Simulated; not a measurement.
# CoO2H, r2SCANh: a self-consistent calculation at fixed positions

Program: an electronic-structure code (development build), plane waves with its own PAW datasets. The cell matches entry 9009884 of the Crystallography Open Database, at 1.023 times its volume per atom.

## Input

Lengths are in Å, energies in eV and positions fractional. Keys for the starting density, mixing and convergence are left out.

```yaml
crystal:
  lattice:
    - [1.43625688, 0.82922046, 4.41640677]
    - [-1.43625688, 0.82922046, 4.41640677]
    - [0.0, -1.658451, 4.41640677]
  atoms:
    - { symbol: Co, position: [0.0, 0.0, 0.0], spin: 3.0 }
    - { symbol: O, position: [0.4051, 0.4051, 0.4051] }
    - { symbol: O, position: [0.5949, 0.5949, 0.5949] }
    - { symbol: H, position: [0.5, 0.5, 0.5] }
kpoints:
  mp_grid: { grid: [4, 4, 4], shift: [0, 0, 0] }
magnetization:
  spin_polarized: true
scf:
  occupations: { method: fermi_dirac, width: 0.0428 }
hamiltonian:
  pseudopotentials: { kind: paw }
  xc: r2scanh
basis:
  ecutwfc: 500
```

## Result

The hybrid ran on the mesh above. Its free energy and density were then corrected to a 7×7×7 mesh, by adding the change that an r2SCAN run showed between the two meshes.

- Free energy: -6283.0390 eV per cell, -1570.7597 eV per atom (its zero depends on the PAW datasets)
- Valence electrons: 30
- k-points at the start of the run: 13
- Spin: collinear, with every site's spin moment under 0.01 μB

Electrons near each atom are the smooth valence density's integral over a sphere (radii in Å: Co 1.39, O 0.95, H 0.66). The spheres may overlap, only waves up to 11 Å⁻¹ are summed, and the values aren't ionic charges.

| Atom | Electrons |
|---|---|
| Co 1 | 17.80 |
| O 2 | 5.82 |
| O 3 | 5.82 |
| H 4 | 0.72 |

Long-wave Fourier components of the smooth valence density, as its integral over the cell times exp(-iG·r), in electrons:

| h k l | d, Å | Re | Im |
|---|---|---|---|
| 1 1 1 | 4.416 | 16.0 | 0.00 |
| 0 1 0 | 2.445 | 4.38 | 0.00 |
| 1 0 0 | 2.445 | 4.38 | 0.00 |
| 0 0 1 | 2.445 | 4.38 | 0.00 |
| 0 1 1 | 2.329 | 13.8 | 0.00 |
| 1 0 1 | 2.329 | 13.8 | 0.00 |
| 1 1 0 | 2.329 | 13.8 | 0.00 |
| 2 2 2 | 2.208 | 4.42 | 0.00 |
| 1 2 1 | 1.989 | 5.45 | 0.00 |
| 2 1 1 | 1.989 | 5.45 | 0.00 |
| 1 1 2 | 1.989 | 5.45 | 0.00 |
| 1 2 2 | 1.814 | 13.6 | 0.00 |
| 2 1 2 | 1.814 | 13.6 | 0.00 |
| 2 2 1 | 1.814 | 13.6 | 0.00 |

This state isn't known to be the ground state. A hybrid can settle in a wrong state on a partly filled d or f shell, so these values are doubtful.
